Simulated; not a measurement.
# PdO2Tl2, a composed functional: a self-consistent calculation at fixed positions

Program: an electronic-structure code (development build), plane waves with its own PAW datasets. The cell is a known structure type with other elements put in, at an estimated volume. It was generated, and needn't be a real material.

## Input

Lengths are in Å, energies in eV and positions fractional. Keys for the starting density, mixing and convergence are left out.

```yaml
crystal:
  lattice:
    - [0.0, 3.272574, 0.0]
    - [4.955839, 0.0, 0.0]
    - [2.477919, 1.636287, -5.384064]
  atoms:
    - { symbol: Pd, position: [0.0, 0.0, 0.0], spin: 1.0 }
    - { symbol: O, position: [0.3627, 0.8627, 0.2746], spin: 0.0 }
    - { symbol: O, position: [0.6373, 0.1373, 0.7254], spin: 0.0 }
    - { symbol: Tl, position: [0.35758, 0.35758, 0.28484], spin: 0.0 }
    - { symbol: Tl, position: [0.64242, 0.64242, 0.71516], spin: 0.0 }
kpoints:
  mp_grid: { grid: [4, 2, 2], shift: [0, 0, 0] }
magnetization:
  spin_polarized: true
scf:
  occupations: { method: fermi_dirac }
hamiltonian:
  pseudopotentials: { kind: paw }
  xc: { preset: r2scan0, exx: 0.363 }
basis:
  ecutwfc: 500
```

## Result

The hybrid ran on the mesh above. Its free energy and density were then corrected to a 6×4×4 mesh, by adding the change that an r2SCAN run showed between the two meshes.

- Free energy: -31025.6346 eV per cell, -6205.1269 eV per atom (its zero depends on the PAW datasets)
- Valence electrons: 56
- k-points at the start of the run: 9
- Spin: collinear, with every site's spin moment under 0.01 μB

Electrons near each atom are the smooth valence density's integral over a sphere (radii in Å: Pd 1.40, O 0.95, Tl 1.40). The spheres may overlap, only waves up to 11 Å⁻¹ are summed, and the values aren't ionic charges.

| Atom | Electrons |
|---|---|
| Pd 1 | 17.08 |
| O 2 | 5.58 |
| O 3 | 5.58 |
| Tl 4 | 11.21 |
| Tl 5 | 11.21 |

Long-wave Fourier components of the smooth valence density, as its integral over the cell times exp(-iG·r), in electrons:

| h k l | d, Å | Re | Im |
|---|---|---|---|
| 0 0 1 | 5.384 | 9.27 | 0.00 |
| 0 1 0 | 4.502 | 9.61 | 0.00 |
| 0 1 1 | 4.502 | 9.61 | 0.00 |
| 1 0 0 | 3.131 | -3.12 | 0.00 |
| 1 0 1 | 3.131 | -3.12 | 0.00 |
| 0 1 2 | 2.907 | 15.8 | 0.00 |
| 0 1 -1 | 2.907 | 15.8 | 0.00 |
| 1 1 1 | 2.731 | 14.8 | 0.00 |
| 1 -1 0 | 2.731 | 14.8 | 0.00 |
| 0 0 2 | 2.692 | -8.49 | 0.00 |
| 0 2 1 | 2.478 | 28.2 | 0.00 |
| 1 1 0 | 2.436 | 8.51 | 0.00 |
| 1 1 2 | 2.436 | 8.51 | 0.00 |
| 1 -1 1 | 2.436 | 8.51 | 0.00 |

This state isn't known to be the ground state.
